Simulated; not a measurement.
# TmAu2Si2, r2SCAN: a self-consistent calculation at fixed positions

Program: an electronic-structure code (development build), plane waves with its own PAW datasets. The cell is a known structure type with other elements put in, then strained and with its atoms displaced. It was generated, and needn't be a real material.

## Input

Lengths are in Å, energies in eV and positions fractional. Keys for the starting density, mixing and convergence are left out.

```yaml
crystal:
  lattice:
    - [0.046574, 4.112771, 0.063947]
    - [4.00879, 0.046574, 0.03266]
    - [1.988304, 2.002571, -4.913693]
  atoms:
    - { symbol: Tm, position: [0.982946, 0.013243, 0.003311] }
    - { symbol: Au, position: [0.760024, 0.281656, 0.419962] }
    - { symbol: Au, position: [0.261623, 0.708237, 0.444218] }
    - { symbol: Si, position: [0.337381, 0.361952, 0.263019] }
    - { symbol: Si, position: [0.561595, 0.546823, 0.793959] }
kpoints:
  mp_grid: { grid: [5, 5, 4], shift: [0.0, 0.5, 0.5] }
magnetization:
  spin_polarized: false
scf:
  occupations: { method: fermi_dirac, width: 0.0958 }
  lower_state_search: standard
hamiltonian:
  pseudopotentials: { kind: paw }
  xc: r2scan
basis:
  ecutwfc: 500
```

## Result

- Free energy: -40525.9428 eV per cell, -8105.1886 eV per atom (its zero depends on the PAW datasets)
- Energy extrapolated to zero smearing: -40525.8008 eV per cell
- Valence electrons: 69
- k-points at the start of the run: 50
- Spin: not polarised

Electrons near each atom are the smooth valence density's integral over a sphere (radii in Å: Tm 1.40, Au 1.40, Si 1.40). The spheres may overlap, only waves up to 11 Å⁻¹ are summed, and the values aren't ionic charges.

| Atom | Electrons |
|---|---|
| Tm 1 | 20.98 |
| Au 2 | 18.51 |
| Au 3 | 18.56 |
| Si 4 | 5.50 |
| Si 5 | 3.54 |

Long-wave Fourier components of the smooth valence density, as its integral over the cell times exp(-iG·r), in electrons:

| h k l | d, Å | Re | Im |
|---|---|---|---|
| 0 0 1 | 4.960 | -8.41 | -13.5 |
| 1 0 0 | 3.839 | 14.9 | 1.04 |
| 1 0 1 | 3.757 | 17.1 | 1.92 |
| 0 1 0 | 3.736 | 8.39 | -2.55 |
| 0 1 1 | 3.696 | 19.0 | -0.23 |
| 1 1 1 | 2.902 | -3.57 | -7.79 |
| 1 -1 0 | 2.838 | -4.79 | 5.16 |
| 1 0 -1 | 2.616 | 13.7 | 2.90 |
| 0 1 -1 | 2.570 | 20.4 | -3.03 |
| 1 1 0 | 2.542 | 33.7 | -0.09 |
| 1 0 2 | 2.538 | 12.6 | -1.33 |
| 0 1 2 | 2.531 | 13.9 | -3.08 |
| 0 0 2 | 2.480 | 25.3 | 14.2 |
| 1 -1 -1 | 2.474 | 29.9 | -6.62 |

This state isn't known to be the ground state.
